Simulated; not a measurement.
# Sr2MoMgH6, PBE0: a self-consistent calculation at fixed positions

Program: an electronic-structure code (development build), plane waves with its own PAW datasets. The cell is a known structure type with other elements put in, at an estimated volume. It was generated, and needn't be a real material.

## Input

Lengths are in Å, energies in eV and positions fractional. Keys for the starting density, mixing and convergence are left out.

```yaml
crystal:
  lattice:
    - [0.000363, 5.464105, 0.0]
    - [5.464635, 0.0, 0.0]
    - [2.730619, 2.731424, -3.887009]
  atoms:
    - { symbol: Sr, position: [0.2477, 0.7505, 0.5028] }
    - { symbol: Sr, position: [0.7523, 0.2495, 0.4972] }
    - { symbol: Mo, position: [0.0, 0.0, 0.0] }
    - { symbol: Mg, position: [0.5, 0.5, 0.0] }
    - { symbol: H, position: [0.25133, 0.23293, 0.51034] }
    - { symbol: H, position: [0.74867, 0.76707, 0.48966] }
    - { symbol: H, position: [0.20984, 0.26875, 0.009] }
    - { symbol: H, position: [0.79016, 0.73125, 0.991] }
    - { symbol: H, position: [0.27428, 0.78411, 0.98446] }
    - { symbol: H, position: [0.72572, 0.21589, 0.01554] }
kpoints:
  mp_grid: { grid: [2, 2, 3], shift: [0, 0, 0] }
magnetization:
  spin_polarized: false
scf:
  occupations: { method: fermi_dirac }
hamiltonian:
  pseudopotentials: { kind: paw }
  xc: pbe0
total_charge: -1
basis:
  ecutwfc: 420
```

## Result

The hybrid ran on the mesh above. Its free energy and density were then corrected to a 4×4×5 mesh, by adding the change that a PBE run showed between the two meshes.

- Free energy: -14062.6638 eV per cell, -1406.2664 eV per atom (its zero depends on the PAW datasets)
- Valence electrons: 51
- k-points at the start of the run: 8
- Spin: not polarised

Electrons near each atom are the smooth valence density's integral over a sphere (radii in Å: Sr 1.40, Mo 1.40, Mg 1.40, H 0.66). The spheres may overlap, only waves up to 11 Å⁻¹ are summed, and the values aren't ionic charges.

| Atom | Electrons |
|---|---|
| Sr 1 | 8.17 |
| Sr 2 | 8.17 |
| Mo 3 | 12.99 |
| Mg 4 | 9.24 |
| H 5 | 0.69 |
| H 6 | 0.69 |
| H 7 | 0.69 |
| H 8 | 0.69 |
| H 9 | 0.69 |
| H 10 | 0.69 |

Long-wave Fourier components of the smooth valence density, as its integral over the cell times exp(-iG·r), in electrons:

| h k l | d, Å | Re | Im |
|---|---|---|---|
| 0 1 0 | 4.472 | 2.89 | 0.00 |
| 1 0 0 | 4.471 | 2.84 | 0.00 |
| 1 0 1 | 4.470 | 2.91 | 0.00 |
| 0 1 1 | 4.470 | 2.05 | 0.00 |
| 0 0 1 | 3.887 | 7.29 | 0.00 |
| 1 1 1 | 3.864 | 7.21 | 0.00 |
| 1 -1 0 | 3.864 | 7.17 | 0.00 |
| 1 1 0 | 2.741 | 20.6 | 0.00 |
| 1 -1 1 | 2.741 | 20.7 | 0.00 |
| 1 -1 -1 | 2.740 | 20.5 | 0.00 |
| 1 1 2 | 2.740 | 20.7 | 0.00 |
| 0 2 1 | 2.732 | 20.7 | 0.00 |
| 2 0 1 | 2.732 | 20.7 | 0.00 |
| 0 1 -1 | 2.342 | -0.55 | 0.00 |

This state isn't known to be the ground state.
